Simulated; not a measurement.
# Zr12Se12, a composed functional: a self-consistent calculation at fixed positions

Program: an electronic-structure code (development build), plane waves with its own PAW datasets. The cell is a slab in vacuum. It was generated, and needn't be a real material.

## Input

Lengths are in Å, energies in eV and positions fractional. Keys for the starting density, mixing and convergence are left out.

```yaml
crystal:
  lattice:
    - [3.823257, 0.0, 0.0]
    - [-0.014102, -5.447701, 0.0]
    - [0.0, 0.0, 38.21976033]
  atoms:
    - { symbol: Zr, position: [0.718073, 0.268131, 0.23051232] }
    - { symbol: Zr, position: [0.271181, 0.742904, 0.27240427] }
    - { symbol: Zr, position: [0.780719, 0.221048, 0.32530486] }
    - { symbol: Zr, position: [0.212167, 0.731155, 0.37680399] }
    - { symbol: Zr, position: [0.725446, 0.200802, 0.42253722] }
    - { symbol: Zr, position: [0.209657, 0.718499, 0.47746968] }
    - { symbol: Zr, position: [0.662971, 0.23449, 0.52652107] }
    - { symbol: Zr, position: [0.241232, 0.669133, 0.57494559] }
    - { symbol: Zr, position: [0.653177, 0.212045, 0.62400753] }
    - { symbol: Zr, position: [0.202334, 0.730503, 0.6722606] }
    - { symbol: Zr, position: [0.684152, 0.195777, 0.72417911] }
    - { symbol: Zr, position: [0.166991, 0.690397, 0.77258779] }
    - { symbol: Se, position: [0.721799, 0.764326, 0.22239805] }
    - { symbol: Se, position: [0.255013, 0.268607, 0.27150131] }
    - { symbol: Se, position: [0.773761, 0.749397, 0.32981699] }
    - { symbol: Se, position: [0.188067, 0.204735, 0.37734119] }
    - { symbol: Se, position: [0.694559, 0.774292, 0.42837609] }
    - { symbol: Se, position: [0.211901, 0.244421, 0.47675576] }
    - { symbol: Se, position: [0.691878, 0.71168, 0.5213636] }
    - { symbol: Se, position: [0.15645, 0.199451, 0.57321441] }
    - { symbol: Se, position: [0.645402, 0.733104, 0.62715336] }
    - { symbol: Se, position: [0.247387, 0.245728, 0.67061822] }
    - { symbol: Se, position: [0.65898, 0.718512, 0.72275214] }
    - { symbol: Se, position: [0.128306, 0.213391, 0.77760196] }
kpoints:
  mp_grid: { grid: [5, 4, 1], shift: [0.0, 0.0, 0.0] }
magnetization:
  spin_polarized: false
scf:
  occupations: { method: fermi_dirac, width: 0.1479 }
  lower_state_search: "off"
hamiltonian:
  pseudopotentials: { kind: paw }
  xc:
    exchange: { pbe: { weight: 1.0, kappa: 0.54, mu: 0.2575 } }
    correlation: pbe
efield:
  axis: 3
  dipole_correction: true
basis:
  ecutwfc: 420
```

## Result

- Free energy: -116184.3939 eV per cell, -4841.0164 eV per atom (its zero depends on the PAW datasets)
- Energy extrapolated to zero smearing: -116183.7133 eV per cell
- Valence electrons: 336
- k-points at the start of the run: 11
- Spin: not polarised

Electrons near each atom are the smooth valence density's integral over a sphere (radii in Å: Zr 1.40, Se 1.40). The spheres may overlap, only waves up to 11 Å⁻¹ are summed, and the values aren't ionic charges.

| Atom | Electrons |
|---|---|
| Zr 1 | 10.21 |
| Zr 2 | 10.08 |
| Zr 3 | 10.12 |
| Zr 4 | 10.22 |
| Zr 5 | 10.35 |
| Zr 6 | 10.30 |
| Zr 7 | 10.25 |
| Zr 8 | 10.16 |
| Zr 9 | 10.28 |
| Zr 10 | 10.28 |
| Zr 11 | 10.07 |
| Zr 12 | 9.97 |
| Se 13 | 15.19 |
| Se 14 | 15.55 |
| Se 15 | 15.42 |
| Se 16 | 15.52 |
| Se 17 | 15.53 |
| Se 18 | 15.40 |
| Se 19 | 15.48 |
| Se 20 | 15.46 |
| Se 21 | 15.52 |
| Se 22 | 15.49 |
| Se 23 | 15.39 |
| Se 24 | 15.13 |

Long-wave Fourier components of the smooth valence density, as its integral over the cell times exp(-iG·r), in electrons:

| h k l | d, Å | Re | Im |
|---|---|---|---|
| 0 0 1 | 38.220 | -171 | 0.23 |
| 0 0 2 | 19.110 | -49.3 | -1.47 |
| 0 0 3 | 12.740 | 32.7 | 0.98 |
| 0 0 4 | 9.555 | 41.6 | 3.25 |
| 0 0 5 | 7.644 | 2.17 | -4.99 |
| 0 0 6 | 6.370 | -26.1 | -1.57 |
| 0 0 7 | 5.460 | -24.7 | 7.65 |
| 0 1 0 | 5.448 | 3.79 | 0.07 |
| 0 1 1 | 5.393 | 1.97 | -4.22 |
| 0 1 -1 | 5.393 | -8.09 | 3.98 |
| 0 1 2 | 5.239 | 3.47 | 7.70 |
| 0 1 -2 | 5.239 | -2.43 | -7.96 |
| 0 1 3 | 5.009 | 6.33 | -7.18 |
| 0 1 -3 | 5.009 | 2.68 | 9.34 |

This state isn't known to be the ground state.
